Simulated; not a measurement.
# Cd2Cr4O8, r2SCAN: a self-consistent calculation at fixed positions

Program: an electronic-structure code (development build), plane waves with its own PAW datasets. The cell is strained, with displaced atoms. It was generated, and needn't be a real material.

## Input

Lengths are in Å, energies in eV and positions fractional. Keys for the starting density, mixing and convergence are left out.

```yaml
crystal:
  lattice:
    - [0.002319, 4.310482, 4.543327]
    - [4.265386, 0.064876, 4.48077]
    - [4.278684, 4.261222, 0.051578]
  atoms:
    - { symbol: Cd, position: [0.995723, 0.007367, 0.001381] }
    - { symbol: Cd, position: [0.257129, 0.238644, 0.25242] }
    - { symbol: Cr, position: [0.623072, 0.625784, 0.628191] }
    - { symbol: Cr, position: [0.121385, 0.626527, 0.627994] }
    - { symbol: Cr, position: [0.625057, 0.626084, 0.122958] }
    - { symbol: Cr, position: [0.631484, 0.121766, 0.627201] }
    - { symbol: O, position: [0.378306, 0.394619, 0.383016] }
    - { symbol: O, position: [0.398735, 0.861909, 0.856281] }
    - { symbol: O, position: [0.386137, 0.386805, 0.842535] }
    - { symbol: O, position: [0.867941, 0.40374, 0.86455] }
    - { symbol: O, position: [0.845666, 0.382486, 0.391221] }
    - { symbol: O, position: [0.869422, 0.864739, 0.863766] }
    - { symbol: O, position: [0.38682, 0.846095, 0.381493] }
    - { symbol: O, position: [0.865772, 0.862109, 0.402529] }
kpoints:
  mp_grid: { grid: [4, 4, 4], shift: [0.0, 0.5, 0.0] }
magnetization:
  spin_polarized: false
scf:
  occupations: { method: fermi_dirac, width: 0.1274 }
  lower_state_search: "off"
hamiltonian:
  pseudopotentials: { kind: paw }
  xc: r2scan
basis:
  ecutwfc: 500
```

## Result

- Free energy: -34613.1524 eV per cell, -2472.3680 eV per atom (its zero depends on the PAW datasets)
- Energy extrapolated to zero smearing: -34612.6392 eV per cell
- Valence electrons: 144
- k-points at the start of the run: 32
- Spin: not polarised

Electrons near each atom are the smooth valence density's integral over a sphere (radii in Å: Cd 1.40, Cr 1.40, O 0.95). The spheres may overlap, only waves up to 11 Å⁻¹ are summed, and the values aren't ionic charges.

| Atom | Electrons |
|---|---|
| Cd 1 | 19.30 |
| Cd 2 | 19.24 |
| Cr 3 | 13.58 |
| Cr 4 | 13.55 |
| Cr 5 | 13.46 |
| Cr 6 | 13.48 |
| O 7 | 5.70 |
| O 8 | 5.71 |
| O 9 | 5.72 |
| O 10 | 5.74 |
| O 11 | 5.70 |
| O 12 | 5.72 |
| O 13 | 5.75 |
| O 14 | 5.72 |

Long-wave Fourier components of the smooth valence density, as the integral over the cell of the density times exp(-iG·r), in electrons:

| h k l | d, Å | Re | Im |
|---|---|---|---|
| 1 1 1 | 5.048 | -2.24 | -2.14 |
| 1 0 0 | 5.044 | -2.42 | 2.95 |
| 0 0 1 | 4.971 | -2.54 | 3.12 |
| 0 1 0 | 4.950 | -1.29 | 2.43 |
| 1 1 0 | 4.485 | 0.57 | -0.79 |
| 0 1 1 | 4.271 | -0.46 | -1.89 |
| 1 0 1 | 4.252 | -0.64 | 1.26 |
| 2 1 1 | 3.127 | 27.9 | -1.91 |
| 1 0 -1 | 3.097 | 28.1 | -0.31 |
| 1 2 1 | 3.089 | 27.9 | 1.35 |
| 0 1 -1 | 3.046 | 27.6 | 0.70 |
| 1 1 2 | 3.019 | 27.5 | -0.77 |
| 1 -1 0 | 3.008 | 27.3 | 0.30 |
| 2 1 0 | 2.700 | 23.3 | 24.7 |

This state isn't known to be the ground state. Spin polarisation was switched off, and a magnetic state may lie much lower.
